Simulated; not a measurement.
# Zr2, a composed functional: a self-consistent calculation at fixed positions

Program: an electronic-structure code (development build), plane waves with its own PAW datasets. The system is an isolated atom, molecule or cluster in a periodic box.

## Input

Lengths are in Å, energies in eV and positions fractional. Keys for the starting density, mixing and convergence are left out.

```yaml
crystal:
  lattice:
    - [10.844824, 0.0, 0.0]
    - [0.0, 11.521829, 0.0]
    - [0.0, 0.0, 12.049414]
  atoms:
    - { symbol: Zr, position: [0.389217401, 0.362480011, 0.373098598], spin: 2.0 }
    - { symbol: Zr, position: [0.610782599, 0.637519989, 0.626901402], spin: 2.0 }
kpoints:
  mp_grid: { grid: [1, 1, 1], shift: [0.0, 0.0, 0.0] }
magnetization:
  spin_polarized: true
scf:
  occupations: { method: gaussian, width: 0.1256 }
hamiltonian:
  pseudopotentials: { kind: paw }
  xc: { exchange: pbe, correlation: lda }
basis:
  ecutwfc: 420
```

## Result

- Free energy: -8447.2904 eV per cell, -4223.6452 eV per atom (its zero depends on the PAW datasets)
- Energy extrapolated to zero smearing: -8447.2640 eV per cell
- Valence electrons: 24
- k-points at the start of the run: 1
- Spin: collinear
- Total spin moment of the cell: about 5.6 μB

Electrons near each atom are the smooth valence density's integral over a sphere (radii in Å: Zr 1.40). The spheres may overlap, only waves up to 11 Å⁻¹ are summed, and the values aren't ionic charges. The spin moments are the program's own, from other spheres that don't overlap.

| Atom | Electrons | Spin moment, μB |
|---|---|---|
| Zr 1 | 9.82 | 2.56 |
| Zr 2 | 9.82 | 2.56 |

Long-wave Fourier components of the smooth valence density, as its integral over the cell times exp(-iG·r), in electrons:

| h k l | d, Å | Re | Im |
|---|---|---|---|
| 0 0 1 | 12.049 | -15.8 | 0.00 |
| 0 1 0 | 11.522 | -14.6 | 0.00 |
| 1 0 0 | 10.845 | -17.1 | 0.00 |
| 0 1 1 | 8.327 | -1.83 | 0.00 |
| 0 1 -1 | 8.327 | 21.2 | 0.00 |
| 1 0 1 | 8.061 | 1.72 | 0.00 |
| 1 0 -1 | 8.061 | 21.0 | 0.00 |
| 1 1 0 | 7.897 | 0.32 | 0.00 |
| 1 -1 0 | 7.897 | 20.7 | 0.00 |
| 1 1 1 | 6.605 | 14.0 | 0.00 |
| 1 1 -1 | 6.605 | -14.4 | 0.00 |
| 1 -1 1 | 6.605 | -16.1 | 0.00 |
| 1 -1 -1 | 6.605 | -11.4 | 0.00 |
| 0 0 2 | 6.025 | -0.37 | 0.00 |

A later search on this cell and these settings reached a state 8.8 meV per atom lower, so the state above isn't the ground state.
